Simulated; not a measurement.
# Te2Rb4Cl18Sb2, PBE: a self-consistent calculation at fixed positions

Program: an electronic-structure code (development build), plane waves with its own PAW datasets. The cell is a stack of two films. It was generated, and needn't be a real material.

## Input

Lengths are in Å, energies in eV and positions fractional. Keys for the starting density, mixing and convergence are left out.

```yaml
crystal:
  lattice:
    - [7.22295, -0.030955, 0.014831]
    - [3.547089, 6.251021, 0.057066]
    - [0.037541, 0.145854, 18.427819]
  atoms:
    - { symbol: Te, position: [0.420977, 0.91817, 0.158197] }
    - { symbol: Te, position: [0.744132, 0.24811, 0.490741] }
    - { symbol: Rb, position: [0.761956, 0.228418, 0.249856] }
    - { symbol: Rb, position: [0.070871, 0.540837, 0.571091] }
    - { symbol: Rb, position: [0.081655, 0.576496, 0.078603] }
    - { symbol: Rb, position: [0.430976, 0.946173, 0.422966] }
    - { symbol: Cl, position: [0.605624, 0.067622, 0.076454] }
    - { symbol: Cl, position: [0.897606, 0.418035, 0.401372] }
    - { symbol: Cl, position: [0.277945, 0.223901, 0.247253] }
    - { symbol: Cl, position: [0.58822, 0.548385, 0.575414] }
    - { symbol: Cl, position: [0.232371, 0.736567, 0.24477] }
    - { symbol: Cl, position: [0.593401, 0.086731, 0.573933] }
    - { symbol: Cl, position: [0.58459, 0.560163, 0.087223] }
    - { symbol: Cl, position: [0.928083, 0.95383, 0.41562] }
    - { symbol: Cl, position: [0.746447, 0.729327, 0.236995] }
    - { symbol: Cl, position: [0.072418, 0.084167, 0.567828] }
    - { symbol: Cl, position: [0.077218, 0.060843, 0.077313] }
    - { symbol: Cl, position: [0.423147, 0.381228, 0.415773] }
    - { symbol: Cl, position: [0.365417, 0.316182, 0.82374] }
    - { symbol: Cl, position: [0.3492, 0.87575, 0.824254] }
    - { symbol: Cl, position: [0.86698, 0.800692, 0.874704] }
    - { symbol: Cl, position: [0.849432, 0.340341, 0.757437] }
    - { symbol: Cl, position: [0.658625, 0.907525, 0.667401] }
    - { symbol: Cl, position: [0.065323, 0.206935, 0.952488] }
    - { symbol: Sb, position: [0.62977, 0.958098, 0.785075] }
    - { symbol: Sb, position: [0.084543, 0.232549, 0.854282] }
kpoints:
  mp_grid: { grid: [3, 3, 1], shift: [0.5, 0.0, 0.5] }
magnetization:
  spin_polarized: false
scf:
  occupations: { method: fermi_dirac }
  lower_state_search: "off"
hamiltonian:
  pseudopotentials: { kind: paw }
  xc: pbe
basis:
  ecutwfc: 420
```

## Result

- Free energy: -59444.7643 eV per cell, -2286.3371 eV per atom (its zero depends on the PAW datasets)
- Energy extrapolated to zero smearing: -59444.7295 eV per cell
- Valence electrons: 224
- k-points at the start of the run: 5
- Spin: not polarised

Electrons near each atom are the smooth valence density's integral over a sphere (radii in Å: Te 1.40, Rb 1.40, Cl 1.28, Sb 1.40). The spheres may overlap, only waves up to 11 Å⁻¹ are summed, and the values aren't ionic charges.

| Atom | Electrons |
|---|---|
| Te 1 | 13.77 |
| Te 2 | 14.10 |
| Rb 3 | 7.43 |
| Rb 4 | 7.43 |
| Rb 5 | 7.43 |
| Rb 6 | 7.44 |
| Cl 7 | 6.17 |
| Cl 8 | 6.20 |
| Cl 9 | 6.18 |
| Cl 10 | 6.24 |
| Cl 11 | 6.14 |
| Cl 12 | 6.47 |
| Cl 13 | 6.17 |
| Cl 14 | 6.29 |
| Cl 15 | 6.18 |
| Cl 16 | 6.23 |
| Cl 17 | 6.23 |
| Cl 18 | 6.24 |
| Cl 19 | 6.33 |
| Cl 20 | 6.31 |
| Cl 21 | 6.32 |
| Cl 22 | 6.27 |
| Cl 23 | 6.58 |
| Cl 24 | 6.91 |
| Sb 25 | 13.38 |
| Sb 26 | 14.08 |

Long-wave Fourier components of the smooth valence density, as its integral over the cell times exp(-iG·r), in electrons:

| h k l | d, Å | Re | Im |
|---|---|---|---|
| 0 0 1 | 18.426 | -5.44 | -1.76 |
| 0 0 2 | 9.213 | -2.36 | 0.60 |
| 1 0 0 | 6.297 | -6.17 | 15.6 |
| 0 1 0 | 6.266 | 32.9 | -25.2 |
| 1 1 0 | 6.218 | -17.9 | -17.8 |
| 0 0 3 | 6.142 | -58.4 | -9.46 |
| 1 0 -1 | 5.967 | 16.8 | -33.0 |
| 0 1 1 | 5.961 | 20.7 | 17.9 |
| 1 0 1 | 5.951 | -3.62 | -15.7 |
| 1 1 1 | 5.912 | -25.9 | -30.8 |
| 0 1 -1 | 5.904 | -1.96 | 6.30 |
| 1 1 -1 | 5.871 | -17.3 | 3.14 |
| 0 1 2 | 5.220 | 8.82 | -16.3 |
| 1 0 -2 | 5.209 | 12.4 | -14.3 |

This state isn't known to be the ground state.
